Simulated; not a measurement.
# F6Rb2Th, PBE: a self-consistent calculation at fixed positions

Program: an electronic-structure code (development build), plane waves with its own PAW datasets. The cell is strained, with displaced atoms. It was generated, and needn't be a real material.

## Input

Lengths are in Å, energies in eV and positions fractional. Keys for the starting density, mixing and convergence are left out.

```yaml
crystal:
  lattice:
    - [3.383058, 5.798683, 0.021215]
    - [-3.329638, 5.767841, -0.000953]
    - [0.012395, 0.006541, 3.820453]
  atoms:
    - { symbol: F, position: [0.2202, 0.785091, 0.489544] }
    - { symbol: F, position: [0.781893, 0.999875, 0.500551] }
    - { symbol: F, position: [0.001702, 0.2155, 0.49095] }
    - { symbol: Rb, position: [0.333047, 0.337673, 0.506729] }
    - { symbol: Rb, position: [0.662218, 0.671577, 0.501853] }
    - { symbol: F, position: [0.634374, 0.363693, 0.00235] }
    - { symbol: F, position: [0.356392, 0.994835, 0.005807] }
    - { symbol: F, position: [0.998169, 0.643219, 0.008305] }
    - { symbol: Th, position: [0.995962, 0.999763, 0.000613] }
kpoints:
  mp_grid: { grid: [3, 3, 5], shift: [0.0, 0.0, 0.0] }
magnetization:
  spin_polarized: false
scf:
  occupations: { method: fermi_dirac }
  lower_state_search: "off"
hamiltonian:
  pseudopotentials: { kind: paw }
  xc: pbe
basis:
  ecutwfc: 420
```

## Result

- Free energy: -24633.7388 eV per cell, -2737.0821 eV per atom (its zero depends on the PAW datasets)
- Energy extrapolated to zero smearing: -24633.7388 eV per cell
- Valence electrons: 72
- k-points at the start of the run: 23
- Spin: not polarised

Electrons near each atom are the smooth valence density's integral over a sphere (radii in Å: F 0.96, Rb 1.40, Th 1.40). The spheres may overlap, only waves up to 11 Å⁻¹ are summed, and the values aren't ionic charges.

| Atom | Electrons |
|---|---|
| F 1 | 6.75 |
| F 2 | 6.75 |
| F 3 | 6.75 |
| Rb 4 | 7.50 |
| Rb 5 | 7.51 |
| F 6 | 6.69 |
| F 7 | 6.70 |
| F 8 | 6.70 |
| Th 9 | 8.46 |

Long-wave Fourier components of the smooth valence density, as its integral over the cell times exp(-iG·r), in electrons:

| h k l | d, Å | Re | Im |
|---|---|---|---|
| 1 0 0 | 5.829 | 8.41 | -0.17 |
| 1 1 0 | 5.783 | 9.21 | -0.02 |
| 0 1 0 | 5.782 | 8.94 | 0.62 |
| 0 0 1 | 3.820 | -5.21 | -1.10 |
| 2 1 0 | 3.357 | 1.74 | 5.63 |
| 1 -1 0 | 3.356 | 3.31 | -5.42 |
| 1 2 0 | 3.330 | 3.13 | -6.41 |
| 1 0 1 | 3.206 | -0.92 | -0.55 |
| 0 1 -1 | 3.193 | -1.26 | 0.45 |
| 1 1 1 | 3.193 | -0.91 | -0.22 |
| 1 0 -1 | 3.184 | -0.23 | 0.74 |
| 1 1 -1 | 3.183 | -0.12 | 0.48 |
| 0 1 1 | 3.182 | -0.60 | -0.03 |
| 2 0 0 | 2.914 | -1.28 | 0.11 |

This state isn't known to be the ground state.
